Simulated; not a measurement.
# Eu2Ag2Te2F2, r2SCAN: a self-consistent calculation at fixed positions

Program: an electronic-structure code (development build), plane waves with its own PAW datasets. The cell is a known structure type with other elements put in, then strained and with its atoms displaced. It was generated, and needn't be a real material.

## Input

Lengths are in Å, energies in eV and positions fractional. Keys for the starting density, mixing and convergence are left out.

```yaml
crystal:
  lattice:
    - [4.262268, 0.00316, -0.005179]
    - [0.00316, 4.231572, -0.002026]
    - [-0.011491, -0.004496, 9.416258]
  atoms:
    - { symbol: Eu, position: [0.260621, 0.228539, 0.355354] }
    - { symbol: Eu, position: [0.771384, 0.738735, 0.662613] }
    - { symbol: Ag, position: [0.741366, 0.251044, 0.002243] }
    - { symbol: Ag, position: [0.252594, 0.725625, 0.005473] }
    - { symbol: Te, position: [0.749708, 0.751665, 0.1922] }
    - { symbol: Te, position: [0.25706, 0.277879, 0.793169] }
    - { symbol: F, position: [0.742863, 0.199085, 0.491022] }
    - { symbol: F, position: [0.27441, 0.76775, 0.505367] }
kpoints:
  mp_grid: { grid: [4, 4, 2], shift: [0.5, 0.5, 0.5] }
magnetization:
  spin_polarized: false
scf:
  occupations: { method: fermi_dirac, width: 0.0241 }
  lower_state_search: standard
hamiltonian:
  pseudopotentials: { kind: paw }
  xc: r2scan
basis:
  ecutwfc: 500
```

## Result

- Free energy: -48372.1483 eV per cell, -6046.5185 eV per atom (its zero depends on the PAW datasets)
- Energy extrapolated to zero smearing: -48372.1297 eV per cell
- Valence electrons: 118
- k-points at the start of the run: 16
- Spin: not polarised

Electrons near each atom are the smooth valence density's integral over a sphere (radii in Å: Eu 1.40, Ag 1.40, Te 1.40, F 0.96). The spheres may overlap, only waves up to 11 Å⁻¹ are summed, and the values aren't ionic charges.

| Atom | Electrons |
|---|---|
| Eu 1 | 14.74 |
| Eu 2 | 14.75 |
| Ag 3 | 18.12 |
| Ag 4 | 18.13 |
| Te 5 | 14.29 |
| Te 6 | 14.28 |
| F 7 | 6.73 |
| F 8 | 6.73 |

Long-wave Fourier components of the smooth valence density, as its integral over the cell times exp(-iG·r), in electrons:

| h k l | d, Å | Re | Im |
|---|---|---|---|
| 0 0 1 | 9.416 | 14.0 | 0.42 |
| 0 0 2 | 4.708 | 15.0 | -2.09 |
| 1 0 0 | 4.262 | -2.05 | -0.04 |
| 0 1 0 | 4.232 | -0.94 | 0.36 |
| 1 0 -1 | 3.886 | -3.11 | 0.55 |
| 1 0 1 | 3.879 | 2.51 | 3.55 |
| 0 1 -1 | 3.861 | -8.13 | 5.61 |
| 0 1 1 | 3.858 | -3.83 | -2.39 |
| 1 0 -2 | 3.164 | -30.9 | 1.02 |
| 1 0 2 | 3.156 | 26.6 | -3.00 |
| 0 1 -2 | 3.149 | -29.9 | -2.43 |
| 0 1 2 | 3.146 | 33.4 | 0.20 |
| 0 0 3 | 3.139 | 18.5 | -7.83 |
| 1 1 0 | 3.005 | -2.25 | 4.96 |

This state isn't known to be the ground state.
